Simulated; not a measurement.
# Os4Cd8, PBE: a self-consistent calculation at fixed positions

Program: an electronic-structure code (development build), plane waves with its own PAW datasets. The cell is disordered. It was generated, and needn't be a real material.

## Input

Lengths are in Å, energies in eV and positions fractional. Keys for the starting density, mixing and convergence are left out.

```yaml
crystal:
  lattice:
    - [6.433294, -0.023296, 1.539669]
    - [-0.717435, 7.067423, 0.168016]
    - [0.93097, 1.916192, 5.032786]
  atoms:
    - { symbol: Os, position: [0.722746, 0.541265, 0.569477] }
    - { symbol: Os, position: [0.280528, 0.076342, 0.952802] }
    - { symbol: Os, position: [0.867361, 0.964065, 0.605832] }
    - { symbol: Os, position: [0.991568, 0.662719, 0.989625] }
    - { symbol: Cd, position: [0.303601, 0.060178, 0.469889] }
    - { symbol: Cd, position: [0.44675, 0.479336, 0.345126] }
    - { symbol: Cd, position: [0.021092, 0.320436, 0.74583] }
    - { symbol: Cd, position: [0.442972, 0.718513, 0.850581] }
    - { symbol: Cd, position: [0.580896, 0.896384, 0.141145] }
    - { symbol: Cd, position: [0.137934, 0.727378, 0.432276] }
    - { symbol: Cd, position: [0.15499, 0.344268, 0.176402] }
    - { symbol: Cd, position: [0.72923, 0.242104, 0.280214] }
kpoints:
  mp_grid: { grid: [3, 3, 4], shift: [0.5, 0.5, 0.0] }
magnetization:
  spin_polarized: false
scf:
  occupations: { method: fermi_dirac }
  lower_state_search: "off"
hamiltonian:
  pseudopotentials: { kind: paw }
  xc: pbe
basis:
  ecutwfc: 420
```

## Result

- Free energy: -111559.5444 eV per cell, -9296.6287 eV per atom (its zero depends on the PAW datasets)
- Energy extrapolated to zero smearing: -111559.3525 eV per cell
- Valence electrons: 224
- k-points at the start of the run: 19
- Spin: not polarised

Electrons near each atom are the smooth valence density's integral over a sphere (radii in Å: Os 1.40, Cd 1.40). The spheres may overlap, only waves up to 11 Å⁻¹ are summed, and the values aren't ionic charges.

| Atom | Electrons |
|---|---|
| Os 1 | 14.62 |
| Os 2 | 14.69 |
| Os 3 | 14.76 |
| Os 4 | 14.67 |
| Cd 5 | 19.25 |
| Cd 6 | 19.13 |
| Cd 7 | 19.01 |
| Cd 8 | 19.12 |
| Cd 9 | 19.02 |
| Cd 10 | 19.28 |
| Cd 11 | 19.25 |
| Cd 12 | 19.08 |

Long-wave Fourier components of the smooth valence density, as its integral over the cell times exp(-iG·r), in electrons:

| h k l | d, Å | Re | Im |
|---|---|---|---|
| 0 1 0 | 6.409 | -4.49 | 0.39 |
| 1 0 0 | 5.902 | -0.07 | -22.3 |
| 1 -1 0 | 5.063 | -8.86 | 12.4 |
| 0 1 1 | 4.814 | -13.3 | 10.1 |
| 1 0 1 | 4.792 | -7.42 | 15.9 |
| 0 0 1 | 4.583 | -13.3 | -20.3 |
| 1 1 1 | 4.338 | -5.17 | -13.9 |
| 1 1 0 | 3.860 | -10.7 | -19.7 |
| 1 -1 1 | 3.478 | -13.9 | 36.5 |
| 0 2 1 | 3.383 | -8.03 | 6.03 |
| 1 -1 -1 | 3.323 | -5.61 | 19.5 |
| 2 0 1 | 3.213 | -3.33 | 13.6 |
| 0 2 0 | 3.204 | -8.70 | 3.45 |
| 1 -2 0 | 3.194 | -15.3 | -2.12 |

This state isn't known to be the ground state.
